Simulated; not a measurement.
# EuPd3B, PBE: a self-consistent calculation at fixed positions

Program: an electronic-structure code (development build), plane waves with its own PAW datasets. The cell matches entry 1511115 of the Crystallography Open Database, at 0.998 times its volume per atom.

## Input

Lengths are in Å, energies in eV and positions fractional. Keys for the starting density, mixing and convergence are left out.

```yaml
crystal:
  lattice:
    - [4.193439, 0.0, 0.0]
    - [0.0, 4.193439, 0.0]
    - [0.0, 0.0, 4.193439]
  atoms:
    - { symbol: Eu, position: [0.0, 0.0, 0.0] }
    - { symbol: Pd, position: [0.0, 0.5, 0.5] }
    - { symbol: Pd, position: [0.5, 0.0, 0.5] }
    - { symbol: Pd, position: [0.5, 0.5, 0.0] }
    - { symbol: B, position: [0.5, 0.5, 0.5] }
kpoints:
  mp_grid: { grid: [4, 4, 4], shift: [0.5, 0.5, 0.5] }
magnetization:
  spin_polarized: false
scf:
  occupations: { method: fermi_dirac, width: 0.1071 }
  lower_state_search: "off"
hamiltonian:
  pseudopotentials: { kind: paw }
  xc: pbe
basis:
  ecutwfc: 420
```

## Result

- Free energy: -29836.7505 eV per cell, -5967.3501 eV per atom (its zero depends on the PAW datasets)
- Energy extrapolated to zero smearing: -29836.2492 eV per cell
- Valence electrons: 74
- k-points at the start of the run: 4
- Spin: not polarised

Electrons near each atom are the smooth valence density's integral over a sphere (radii in Å: Eu 1.40, Pd 1.40, B 1.15). The spheres may overlap, only waves up to 11 Å⁻¹ are summed, and the values aren't ionic charges.

| Atom | Electrons |
|---|---|
| Eu 1 | 14.90 |
| Pd 2 | 17.62 |
| Pd 3 | 17.62 |
| Pd 4 | 17.62 |
| B 5 | 3.34 |

Long-wave Fourier components of the smooth valence density, as its integral over the cell times exp(-iG·r), in electrons:

| h k l | d, Å | Re | Im |
|---|---|---|---|
| 0 0 1 | 4.193 | -3.97 | 0.00 |
| 0 1 0 | 4.193 | -3.97 | 0.00 |
| 1 0 0 | 4.193 | -3.97 | 0.00 |
| 0 1 1 | 2.965 | -0.70 | 0.00 |
| 0 1 -1 | 2.965 | -0.70 | 0.00 |
| 1 0 1 | 2.965 | -0.70 | 0.00 |
| 1 0 -1 | 2.965 | -0.70 | 0.00 |
| 1 1 0 | 2.965 | -0.70 | 0.00 |
| 1 -1 0 | 2.965 | -0.70 | 0.00 |
| 1 1 1 | 2.421 | 35.2 | 0.00 |
| 1 1 -1 | 2.421 | 35.2 | 0.00 |
| 1 -1 1 | 2.421 | 35.2 | 0.00 |
| 1 -1 -1 | 2.421 | 35.2 | 0.00 |
| 0 0 2 | 2.097 | 30.6 | 0.00 |

This state isn't known to be the ground state.
